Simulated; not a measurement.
# In2Ag4Ce2, BLYP: a self-consistent calculation at fixed positions

Program: an electronic-structure code (development build), plane waves with its own PAW datasets. The cell is strained, with displaced atoms. It was generated, and needn't be a real material.

## Input

Lengths are in Å, energies in eV and positions fractional. Keys for the starting density, mixing and convergence are left out.

```yaml
crystal:
  lattice:
    - [-3.540956, -0.002869, 3.542348]
    - [3.542104, 0.001738, 3.543495]
    - [0.004607, 7.089223, -0.001131]
  atoms:
    - { symbol: In, position: [0.008956, 0.987308, 0.495567] }
    - { symbol: In, position: [0.498029, 0.506835, 0.006795] }
    - { symbol: Ag, position: [0.005186, 0.520222, 0.234809] }
    - { symbol: Ag, position: [0.491366, 0.989615, 0.744046] }
    - { symbol: Ag, position: [0.999702, 0.495457, 0.742111] }
    - { symbol: Ag, position: [0.517309, 0.997358, 0.24924] }
    - { symbol: Ce, position: [0.982152, 0.99531, 0.017022] }
    - { symbol: Ce, position: [0.476651, 0.502949, 0.509722] }
kpoints:
  mp_grid: { grid: [4, 4, 3], shift: [0.0, 0.0, 0.0] }
magnetization:
  spin_polarized: false
scf:
  occupations: { method: tetrahedron }
  lower_state_search: "off"
hamiltonian:
  pseudopotentials: { kind: paw }
  xc: blyp
basis:
  ecutwfc: 420
```

## Result

- Free energy: -54841.6366 eV per cell, -6855.2046 eV per atom (its zero depends on the PAW datasets)
- Valence electrons: 126
- k-points at the start of the run: 26
- Spin: not polarised

Electrons near each atom are the smooth valence density's integral over a sphere (radii in Å: In 1.40, Ag 1.40, Ce 1.40). The spheres may overlap, only waves up to 11 Å⁻¹ are summed, and the values aren't ionic charges.

| Atom | Electrons |
|---|---|
| In 1 | 11.52 |
| In 2 | 11.51 |
| Ag 3 | 18.20 |
| Ag 4 | 18.15 |
| Ag 5 | 18.15 |
| Ag 6 | 18.18 |
| Ce 7 | 9.39 |
| Ce 8 | 9.38 |

Long-wave Fourier components of the smooth valence density, as its integral over the cell times exp(-iG·r), in electrons:

| h k l | d, Å | Re | Im |
|---|---|---|---|
| 0 0 1 | 7.089 | 0.19 | -1.22 |
| 0 1 0 | 5.010 | 0.08 | 4.60 |
| 1 0 0 | 5.009 | 0.13 | -0.62 |
| 0 1 1 | 4.093 | -4.71 | -1.34 |
| 1 0 -1 | 4.093 | -6.22 | 3.22 |
| 0 1 -1 | 4.090 | -8.02 | 1.13 |
| 1 0 1 | 4.088 | -2.09 | 1.18 |
| 0 0 2 | 3.545 | -27.2 | -7.51 |
| 1 1 0 | 3.543 | -27.1 | 2.97 |
| 1 -1 0 | 3.542 | -27.3 | 1.74 |
| 1 -1 -1 | 3.170 | 0.03 | 1.96 |
| 1 1 -1 | 3.170 | -5.49 | 0.89 |
| 1 1 1 | 3.169 | 5.10 | -1.03 |
| 1 -1 1 | 3.167 | -0.18 | -0.03 |

This state isn't known to be the ground state.
